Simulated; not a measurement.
# Ge3Pd3Mn3, PBEsol: a self-consistent calculation at fixed positions

Program: an electronic-structure code (development build), plane waves with its own PAW datasets. The cell is strained, with displaced atoms. It was generated, and needn't be a real material.

## Input

Lengths are in Å, energies in eV and positions fractional. Keys for the starting density, mixing and convergence are left out.

```yaml
crystal:
  lattice:
    - [3.29916, 5.691794, 0.028944]
    - [-3.256295, 5.667046, -0.000183]
    - [0.015693, 0.008947, 3.511979]
  atoms:
    - { symbol: Ge, position: [0.297917, 0.362175, 0.9704] }
    - { symbol: Ge, position: [0.701978, 0.68342, 0.983918] }
    - { symbol: Ge, position: [0.008223, 0.985087, 0.50623] }
    - { symbol: Pd, position: [0.261316, 0.736098, 0.049047] }
    - { symbol: Pd, position: [0.74541, 0.019368, 0.013709] }
    - { symbol: Pd, position: [0.989774, 0.24732, 0.996074] }
    - { symbol: Mn, position: [0.602455, 0.406518, 0.537511] }
    - { symbol: Mn, position: [0.376994, 0.022582, 0.490626] }
    - { symbol: Mn, position: [0.005366, 0.57782, 0.409714] }
kpoints:
  mp_grid: { grid: [3, 3, 5], shift: [0.0, 0.0, 0.5] }
magnetization:
  spin_polarized: false
scf:
  occupations: { method: fermi_dirac }
  lower_state_search: "off"
hamiltonian:
  pseudopotentials: { kind: paw }
  xc: pbesol
basis:
  ecutwfc: 420
```

## Result

- Free energy: -45084.9301 eV per cell, -5009.4367 eV per atom (its zero depends on the PAW datasets)
- Energy extrapolated to zero smearing: -45084.6494 eV per cell
- Valence electrons: 141
- k-points at the start of the run: 23
- Spin: not polarised

Electrons near each atom are the smooth valence density's integral over a sphere (radii in Å: Ge 1.40, Pd 1.40, Mn 1.40). The spheres may overlap, only waves up to 11 Å⁻¹ are summed, and the values aren't ionic charges.

| Atom | Electrons |
|---|---|
| Ge 1 | 13.37 |
| Ge 2 | 13.25 |
| Ge 3 | 13.75 |
| Pd 4 | 17.63 |
| Pd 5 | 17.63 |
| Pd 6 | 17.68 |
| Mn 7 | 14.28 |
| Mn 8 | 14.31 |
| Mn 9 | 14.68 |

Long-wave Fourier components of the smooth valence density, as its integral over the cell times exp(-iG·r), in electrons:

| h k l | d, Å | Re | Im |
|---|---|---|---|
| 1 0 0 | 5.696 | 12.3 | -1.37 |
| 1 1 0 | 5.679 | 5.92 | 1.09 |
| 0 1 0 | 5.659 | 4.12 | -1.96 |
| 0 0 1 | 3.512 | 16.6 | -5.52 |
| 2 1 0 | 3.289 | 1.37 | -3.02 |
| 1 -1 0 | 3.278 | 1.79 | 4.15 |
| 1 2 0 | 3.268 | 4.98 | -1.02 |
| 1 0 1 | 3.003 | -1.93 | -3.69 |
| 1 1 1 | 2.994 | 0.08 | 6.67 |
| 0 1 -1 | 2.991 | -11.1 | 1.12 |
| 1 1 -1 | 2.980 | -6.02 | 0.82 |
| 0 1 1 | 2.977 | 4.93 | 2.13 |
| 1 0 -1 | 2.976 | 5.69 | 10.4 |
| 2 0 0 | 2.848 | -4.25 | 1.11 |

This state isn't known to be the ground state.
